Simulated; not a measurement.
# Na2Se4P, r2SCAN: a self-consistent calculation at fixed positions

Program: an electronic-structure code (development build), plane waves with its own PAW datasets. The cell is a crystal's, with a point defect. It was generated, and needn't be a real material.

## Input

Lengths are in Å, energies in eV and positions fractional. Keys for the starting density, mixing and convergence are left out.

```yaml
crystal:
  lattice:
    - [5.577687, -0.024987, -0.011474]
    - [-0.031789, 5.638304, -0.048862]
    - [-2.60287, -2.67411, 5.496108]
  atoms:
    - { symbol: Na, position: [0.342995, 0.60431, 0.765753] }
    - { symbol: Na, position: [0.624301, 0.380823, 0.266971] }
    - { symbol: Se, position: [0.279458, 0.153472, 0.728199] }
    - { symbol: Se, position: [0.724064, 0.851545, 0.245926] }
    - { symbol: P, position: [0.957575, 0.111591, 0.755154] }
    - { symbol: Se, position: [0.160579, 0.363613, 0.252193] }
    - { symbol: Se, position: [0.854976, 0.695042, 0.74729] }
kpoints:
  mp_grid: { grid: [4, 4, 4], shift: [0.5, 0.0, 0.5] }
magnetization:
  spin_polarized: false
scf:
  occupations: { method: gaussian, width: 0.1117 }
  lower_state_search: "off"
hamiltonian:
  pseudopotentials: { kind: paw }
  xc: r2scan
total_charge: -2
basis:
  ecutwfc: 500
```

## Result

- Free energy: -25638.2148 eV per cell, -3662.6021 eV per atom (its zero depends on the PAW datasets)
- Energy extrapolated to zero smearing: -25638.1995 eV per cell
- Valence electrons: 89
- k-points at the start of the run: 32
- Spin: not polarised

Electrons near each atom are the smooth valence density's integral over a sphere (radii in Å: Na 1.40, Se 1.40, P 1.39). The spheres may overlap, only waves up to 11 Å⁻¹ are summed, and the values aren't ionic charges.

| Atom | Electrons |
|---|---|
| Na 1 | 8.53 |
| Na 2 | 8.51 |
| Se 3 | 15.68 |
| Se 4 | 15.06 |
| P 5 | 5.12 |
| Se 6 | 15.11 |
| Se 7 | 15.18 |

Long-wave Fourier components of the smooth valence density, as its integral over the cell times exp(-iG·r), in electrons:

| h k l | d, Å | Re | Im |
|---|---|---|---|
| 0 0 1 | 5.467 | -1.94 | 3.14 |
| 0 1 0 | 5.043 | -7.00 | -0.37 |
| 1 0 0 | 5.026 | 4.49 | -0.82 |
| 0 1 -1 | 4.979 | 8.37 | -3.28 |
| 1 0 -1 | 4.909 | -15.1 | -4.30 |
| 1 -1 0 | 3.985 | 29.6 | 3.84 |
| 1 1 -1 | 3.943 | -5.78 | -1.28 |
| 1 1 0 | 3.247 | -27.9 | 6.99 |
| 1 -1 1 | 3.235 | 20.6 | 5.91 |
| 1 -1 -1 | 3.206 | -22.6 | -0.30 |
| 1 1 -2 | 3.151 | 28.5 | -13.2 |
| 1 0 1 | 3.092 | 13.6 | 4.17 |
| 0 1 1 | 3.083 | -8.78 | 6.43 |
| 0 1 -2 | 3.039 | 8.10 | 3.65 |

This state isn't known to be the ground state.
